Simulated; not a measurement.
# O2S2La2Cu2, LDA +U: a self-consistent calculation at fixed positions

Program: an electronic-structure code (development build), plane waves with its own PAW datasets. The cell is strained, with displaced atoms. It was generated, and needn't be a real material.

## Input

Lengths are in Å, energies in eV and positions fractional. Keys for the starting density, mixing and convergence are left out.

```yaml
crystal:
  lattice:
    - [3.870375, -0.003254, -0.068761]
    - [-0.003254, 3.862169, -0.069657]
    - [-0.146554, -0.148463, 8.47115]
  atoms:
    - { symbol: O, position: [0.303419, 0.751613, 0.014532] }
    - { symbol: O, position: [0.700493, 0.209182, 0.991045] }
    - { symbol: S, position: [0.222628, 0.222655, 0.63983] }
    - { symbol: S, position: [0.788725, 0.785859, 0.319445] }
    - { symbol: La, position: [0.243344, 0.288534, 0.14858] }
    - { symbol: La, position: [0.797569, 0.746977, 0.862276] }
    - { symbol: Cu, position: [0.270289, 0.67831, 0.510074] }
    - { symbol: Cu, position: [0.755711, 0.302855, 0.47471] }
kpoints:
  mp_grid: { grid: [5, 5, 2], shift: [0.5, 0.5, 0.0] }
magnetization:
  spin_polarized: true
scf:
  occupations: { method: fermi_dirac, width: 0.0784 }
hamiltonian:
  pseudopotentials: { kind: paw }
  xc: lda
  hubbard:
    projectors: all-electron-ortho-atomic
    sites: [{ species: Cu, l: d, u_eff: 5.5 }, { species: O, l: p, u_eff: 0.0 }]
    v: [{ species: [Cu, O], l: [d, p], v: 1.38, r_cut: 4.92 }]
basis:
  ecutwfc: 420
```

## Result

- Free energy: -28122.9026 eV per cell, -3515.3628 eV per atom (its zero depends on the PAW datasets)
- Energy extrapolated to zero smearing: -28122.9026 eV per cell
- Valence electrons: 84
- k-points at the start of the run: 26
- Spin: collinear, with every site's spin moment under 0.01 μB

Electrons near each atom are the smooth valence density's integral over a sphere (radii in Å: O 0.95, S 1.32, La 1.40, Cu 1.40). The spheres may overlap, only waves up to 11 Å⁻¹ are summed, and the values aren't ionic charges.

| Atom | Electrons |
|---|---|
| O 1 | 5.77 |
| O 2 | 5.77 |
| S 3 | 5.55 |
| S 4 | 5.45 |
| La 5 | 8.44 |
| La 6 | 8.47 |
| Cu 7 | 18.97 |
| Cu 8 | 18.93 |

Long-wave Fourier components of the smooth valence density, as the integral over the cell of the density times exp(-iG·r), in electrons:

| h k l | d, Å | Re | Im |
|---|---|---|---|
| 0 0 1 | 8.463 | -18.6 | -3.11 |
| 0 0 2 | 4.232 | 36.2 | 2.00 |
| 1 0 0 | 3.869 | -1.25 | -0.14 |
| 0 1 0 | 3.860 | -10.9 | -0.43 |
| 1 0 -1 | 3.566 | -1.60 | 0.41 |
| 0 1 -1 | 3.560 | 16.6 | 0.68 |
| 1 0 1 | 3.473 | -0.94 | 1.45 |
| 0 1 1 | 3.466 | 6.73 | 2.86 |
| 1 0 -2 | 2.906 | 14.3 | -2.47 |
| 0 1 -2 | 2.904 | -5.25 | -0.85 |
| 0 0 3 | 2.821 | -20.3 | -1.81 |
| 1 0 2 | 2.807 | -22.9 | 0.52 |
| 0 1 2 | 2.803 | -13.3 | -0.33 |
| 1 -1 0 | 2.736 | -22.4 | 4.54 |

This state isn't known to be the ground state.
